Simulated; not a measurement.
# ILuRb2O4, r2SCAN with spin-orbit coupling: a self-consistent calculation at fixed positions

Program: an electronic-structure code (development build), plane waves with its own PAW datasets. The cell is a known structure type with other elements put in, at an estimated volume. It was generated, and needn't be a real material.

## Input

Lengths are in Å, energies in eV and positions fractional. Keys for the starting density, mixing and convergence are left out.

```yaml
crystal:
  lattice:
    - [4.069135, 0.0, 0.0]
    - [0.0, 4.069135, 0.0]
    - [0.0, 0.0, 10.026348]
  atoms:
    - { symbol: I, position: [0.0, 0.0, 0.5] }
    - { symbol: Lu, position: [0.0, 0.0, 0.0] }
    - { symbol: Rb, position: [0.5, 0.5, 0.7429] }
    - { symbol: Rb, position: [0.5, 0.5, 0.2571] }
    - { symbol: O, position: [0.5, 0.0, 0.862] }
    - { symbol: O, position: [0.0, 0.5, 0.862] }
    - { symbol: O, position: [0.5, 0.0, 0.138] }
    - { symbol: O, position: [0.0, 0.5, 0.138] }
kpoints:
  mp_grid: { grid: [5, 5, 2], shift: [0.0, 0.0, 0.5] }
magnetization:
  noncollinear: true
  spin_orbit: true
scf:
  occupations: { method: fermi_dirac }
hamiltonian:
  pseudopotentials: { kind: paw_fr }
  xc: r2scan
basis:
  ecutwfc: 500
```

## Result

- Free energy: -31054.0925 eV per cell, -3881.7616 eV per atom (its zero depends on the PAW datasets)
- Energy extrapolated to zero smearing: -31053.9003 eV per cell
- Valence electrons: 84
- k-points at the start of the run: 6
- Spin: spinor wavefunctions, with every site's spin moment under 0.01 μB

Electrons near each atom are the smooth valence density's integral over a sphere (radii in Å: I 1.40, Lu 1.40, Rb 1.40, O 0.95). The spheres may overlap, only waves up to 11 Å⁻¹ are summed, and the values aren't ionic charges.

| Atom | Electrons |
|---|---|
| I 1 | 14.99 |
| Lu 2 | 22.63 |
| Rb 3 | 7.66 |
| Rb 4 | 7.66 |
| O 5 | 5.48 |
| O 6 | 5.48 |
| O 7 | 5.48 |
| O 8 | 5.48 |

Long-wave Fourier components of the smooth valence density, as its integral over the cell times exp(-iG·r), in electrons:

| h k l | d, Å | Re | Im |
|---|---|---|---|
| 0 0 1 | 10.026 | 22.3 | 0.00 |
| 0 0 2 | 5.013 | 18.2 | 0.00 |
| 0 1 0 | 4.069 | 20.8 | 0.00 |
| 1 0 0 | 4.069 | 20.8 | 0.00 |
| 0 1 1 | 3.771 | 7.69 | 0.00 |
| 0 1 -1 | 3.771 | 7.69 | 0.00 |
| 1 0 1 | 3.771 | 7.69 | 0.00 |
| 1 0 -1 | 3.771 | 7.69 | 0.00 |
| 0 0 3 | 3.342 | -7.84 | 0.00 |
| 0 1 2 | 3.159 | 37.1 | 0.00 |
| 0 1 -2 | 3.159 | 37.1 | 0.00 |
| 1 0 2 | 3.159 | 37.1 | 0.00 |
| 1 0 -2 | 3.159 | 37.1 | 0.00 |
| 1 1 0 | 2.877 | 17.0 | 0.00 |

A later search on this cell and these settings reached a state 174 meV per atom lower, so the state above isn't the ground state.
